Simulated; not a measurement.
# Ga3Ge4Li4, PBE: a self-consistent calculation at fixed positions

Program: an electronic-structure code (development build), plane waves with its own PAW datasets. The cell is a known structure type with other elements put in, then strained and with its atoms displaced. It was generated, and needn't be a real material.

## Input

Lengths are in Å, energies in eV and positions fractional. Keys for the starting density, mixing and convergence are left out.

```yaml
crystal:
  lattice:
    - [-0.075717, 6.269103, 0.087944]
    - [4.020811, -0.049645, 0.082014]
    - [1.836162, 3.013841, -6.860153]
  atoms:
    - { symbol: Ga, position: [0.008704, 0.980422, 0.997563] }
    - { symbol: Ga, position: [0.647448, 0.08784, 0.744029] }
    - { symbol: Ga, position: [0.369594, 0.889493, 0.249035] }
    - { symbol: Ge, position: [0.671746, 0.51956, 0.99557] }
    - { symbol: Ge, position: [0.334062, 0.492313, 0.993718] }
    - { symbol: Ge, position: [0.222076, 0.216412, 0.558571] }
    - { symbol: Ge, position: [0.783637, 0.796325, 0.413463] }
    - { symbol: Li, position: [0.60996, 0.31998, 0.35781] }
    - { symbol: Li, position: [0.020171, 0.339367, 0.349554] }
    - { symbol: Li, position: [0.378566, 0.677721, 0.628] }
    - { symbol: Li, position: [0.989429, 0.716048, 0.645299] }
kpoints:
  mp_grid: { grid: [3, 5, 3], shift: [0.5, 0.0, 0.0] }
magnetization:
  spin_polarized: false
scf:
  occupations: { method: fermi_dirac }
  lower_state_search: "off"
hamiltonian:
  pseudopotentials: { kind: paw }
  xc: pbe
basis:
  ecutwfc: 420
```

## Result

- Free energy: -29346.0367 eV per cell, -2667.8215 eV per atom (its zero depends on the PAW datasets)
- Energy extrapolated to zero smearing: -29345.9699 eV per cell
- Valence electrons: 107
- k-points at the start of the run: 23
- Spin: not polarised

Electrons near each atom are the smooth valence density's integral over a sphere (radii in Å: Ga 1.40, Ge 1.40, Li 1.40). The spheres may overlap, only waves up to 11 Å⁻¹ are summed, and the values aren't ionic charges.

| Atom | Electrons |
|---|---|
| Ga 1 | 11.71 |
| Ga 2 | 11.82 |
| Ga 3 | 11.81 |
| Ge 4 | 13.14 |
| Ge 5 | 13.10 |
| Ge 6 | 12.99 |
| Ge 7 | 12.91 |
| Li 8 | 3.26 |
| Li 9 | 3.15 |
| Li 10 | 3.19 |
| Li 11 | 3.23 |

Long-wave Fourier components of the smooth valence density, as its integral over the cell times exp(-iG·r), in electrons:

| h k l | d, Å | Re | Im |
|---|---|---|---|
| 0 0 1 | 6.939 | 7.43 | -1.20 |
| 1 0 0 | 5.773 | -9.35 | 0.01 |
| 1 0 1 | 5.650 | -9.78 | 0.83 |
| 0 1 0 | 3.901 | 6.88 | 3.29 |
| 0 1 1 | 3.818 | 0.47 | 3.07 |
| 1 0 -1 | 3.773 | -0.28 | 0.17 |
| 1 0 2 | 3.672 | -4.11 | -3.42 |
| 0 0 2 | 3.469 | 22.1 | 3.02 |
| 1 -1 0 | 3.421 | 21.0 | 1.09 |
| 1 1 1 | 3.344 | 16.3 | 0.68 |
| 2 0 1 | 3.133 | 30.8 | -1.62 |
| 0 1 -1 | 3.096 | -26.8 | 2.62 |
| 1 -1 1 | 3.092 | 0.21 | -1.90 |
| 1 1 0 | 3.072 | -0.02 | 1.67 |

This state isn't known to be the ground state.
